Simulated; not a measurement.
# La2Nb2, LDA: a self-consistent calculation at fixed positions

Program: an electronic-structure code (development build), plane waves with its own PAW datasets. The cell is a known structure type with other elements put in, at an estimated volume. It was generated, and needn't be a real material.

## Input

Lengths are in Å, energies in eV and positions fractional. Keys for the starting density, mixing and convergence are left out.

```yaml
crystal:
  lattice:
    - [0.0, 3.79621793, 0.0]
    - [3.79621793, 0.0, 0.0]
    - [1.89810947, 1.89810947, -6.42289773]
  atoms:
    - { symbol: La, position: [0.416, 0.416, 0.168] }
    - { symbol: La, position: [0.166, 0.666, 0.668] }
    - { symbol: Nb, position: [0.0, 0.0, 0.0], spin: 1, spin_axis: [-0.35952, -0.79675, 0.48573] }
    - { symbol: Nb, position: [0.75, 0.25, 0.5], spin: 1, spin_axis: [-0.33824, -0.57391, 0.74581] }
kpoints:
  mp_grid: { grid: [5, 5, 3], shift: [0.0, 0.0, 0.5] }
magnetization:
  noncollinear: true
  spin_orbit: false
scf:
  occupations: { method: fermi_dirac }
hamiltonian:
  pseudopotentials: { kind: paw }
  xc: lda
basis:
  ecutwfc: 420
```

## Result

- Free energy: -21033.1463 eV per cell, -5258.2866 eV per atom (its zero depends on the PAW datasets)
- Energy extrapolated to zero smearing: -21033.0383 eV per cell
- Valence electrons: 48
- k-points at the start of the run: 24
- Spin: spinor wavefunctions, with every site's spin moment under 0.01 μB

Electrons near each atom are the smooth valence density's integral over a sphere (radii in Å: La 1.40, Nb 1.40). The spheres may overlap, only waves up to 11 Å⁻¹ are summed, and the values aren't ionic charges.

| Atom | Electrons |
|---|---|
| La 1 | 8.69 |
| La 2 | 8.69 |
| Nb 3 | 11.54 |
| Nb 4 | 11.54 |

Long-wave Fourier components of the smooth valence density, as its integral over the cell times exp(-iG·r), in electrons:

| h k l | d, Å | Re | Im |
|---|---|---|---|
| 0 1 0 | 3.641 | 0.82 | -6.29 |
| 0 1 1 | 3.641 | 0.81 | 6.29 |
| 1 0 0 | 3.641 | 6.29 | 0.82 |
| 1 0 1 | 3.641 | 6.29 | -0.81 |
| 0 0 2 | 3.211 | 10.0 | -7.77 |
| 0 1 2 | 2.841 | 10.0 | -2.78 |
| 0 1 -1 | 2.841 | 10.0 | 2.78 |
| 1 0 2 | 2.841 | 2.78 | 10.0 |
| 1 0 -1 | 2.841 | 2.78 | -10.0 |
| 1 1 0 | 2.477 | 13.2 | 4.70 |
| 1 1 2 | 2.477 | 13.2 | -4.70 |
| 1 -1 1 | 2.477 | 13.2 | -4.70 |
| 1 -1 -1 | 2.477 | 13.2 | 4.70 |
| 0 1 3 | 2.128 | 4.85 | 6.58 |

This state isn't known to be the ground state.
